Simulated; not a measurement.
# Cu2FeSnS4, PBE +U with spin-orbit coupling: a self-consistent calculation at fixed positions

Program: an electronic-structure code (development build), plane waves with its own PAW datasets. The cell is a known structure type with other elements put in, then strained and with its atoms displaced. It was generated, and needn't be a real material.

## Input

Lengths are in Å, energies in eV and positions fractional. Keys for the starting density, mixing and convergence are left out.

```yaml
crystal:
  lattice:
    - [-0.025297, 5.643218, 0.000844]
    - [5.551861, -0.025297, 0.029191]
    - [2.734475, 2.808128, -5.338898]
  atoms:
    - { symbol: Cu, position: [0.746033, 0.288279, 0.505491], spin: 1, spin_axis: [0.41286, 0.42398, -0.80609] }
    - { symbol: Cu, position: [0.229247, 0.72729, 0.512651], spin: 1, spin_axis: [0.41286, 0.42398, -0.80609] }
    - { symbol: Fe, position: [0.955959, 0.05962, 0.988269], spin: 4, spin_axis: [0.41286, 0.42398, -0.80609] }
    - { symbol: Sn, position: [0.46344, 0.450702, 0.039058] }
    - { symbol: S, position: [0.108565, 0.082226, 0.28526] }
    - { symbol: S, position: [0.84075, 0.357628, 0.753812] }
    - { symbol: S, position: [0.621746, 0.588726, 0.259917] }
    - { symbol: S, position: [0.357477, 0.844413, 0.799864] }
kpoints:
  mp_grid: { grid: [4, 4, 4], shift: [0.5, 0.5, 0.5] }
magnetization:
  noncollinear: true
  spin_orbit: true
scf:
  occupations: { method: fermi_dirac, width: 0.0277 }
hamiltonian:
  pseudopotentials: { kind: paw_fr }
  xc: pbe
  hubbard:
    projectors: all-electron-ortho-atomic
    sites:
      - { species: Cu, l: d, u_eff: 6.96 }
      - { species: Fe, l: d, u_eff: 1.72 }
basis:
  ecutwfc: 420
```

## Result

- Free energy: -27365.8116 eV per cell, -3420.7265 eV per atom (its zero depends on the PAW datasets)
- Energy extrapolated to zero smearing: -27365.8116 eV per cell
- Valence electrons: 92
- k-points at the start of the run: 64
- Spin: spinor wavefunctions
- Total spin moment of the cell: about (-1.7, 3.5, -0.7) μB

Electrons near each atom are the smooth valence density's integral over a sphere (radii in Å: Cu 1.40, Fe 1.40, Sn 1.40, S 1.32). The spheres may overlap, only waves up to 11 Å⁻¹ are summed, and the values aren't ionic charges. The spin moments are the program's own, under a smooth weight round each atom that overlaps its neighbours', so an atom can show some of a neighbour's spin and they needn't add up to the total.

| Atom | Electrons | Spin moment (x, y, z), μB |
|---|---|---|
| Cu 1 | 18.84 | -0.02, 0.04, -0.01 |
| Cu 2 | 18.49 | -0.01, 0.03, -0.01 |
| Fe 3 | 15.29 | -1.37, 2.83, -0.58 |
| Sn 4 | 12.53 | -0.01, 0.02, 0.00 |
| S 5 | 5.46 | -0.03, 0.05, -0.01 |
| S 6 | 5.74 | -0.07, 0.14, -0.03 |
| S 7 | 5.48 | -0.03, 0.05, -0.01 |
| S 8 | 5.33 | -0.03, 0.06, -0.01 |

Eigenvalues of the Hubbard occupation matrices (spin and orbital together):

- Cu 1 3d: 0.98 0.98 0.98 0.98 0.99 0.99 0.99 0.99 0.99 0.99
- Cu 2 3d: 0.98 0.99 0.99 0.99 0.99 0.99 0.99 0.99 0.99 0.99
- Fe 3 3d: 0.04 0.12 0.17 0.21 0.96 0.97 0.98 0.99 0.99 1.00

Long-wave Fourier components of the smooth valence density, as the integral over the cell of the density times exp(-iG·r), in electrons:

| h k l | d, Å | Re | Im |
|---|---|---|---|
| 0 0 1 | 5.354 | -9.31 | 0.17 |
| 1 0 0 | 4.993 | 4.18 | 1.91 |
| 1 0 1 | 4.991 | -0.52 | 3.89 |
| 0 1 0 | 4.950 | -4.30 | -7.59 |
| 0 1 1 | 4.907 | 8.13 | -4.34 |
| 1 -1 0 | 3.975 | -12.0 | 1.51 |
| 1 1 1 | 3.940 | -9.43 | 3.22 |
| 1 -1 1 | 3.203 | 43.6 | -4.11 |
| 1 1 0 | 3.185 | 51.5 | -7.04 |
| 1 -1 -1 | 3.181 | 46.6 | 24.7 |
| 1 1 2 | 3.161 | 49.2 | 9.72 |
| 1 0 -1 | 3.017 | 1.10 | -1.80 |
| 0 1 -1 | 3.017 | 9.50 | -8.07 |
| 1 0 2 | 3.016 | 4.18 | 5.62 |

This state isn't known to be the ground state.
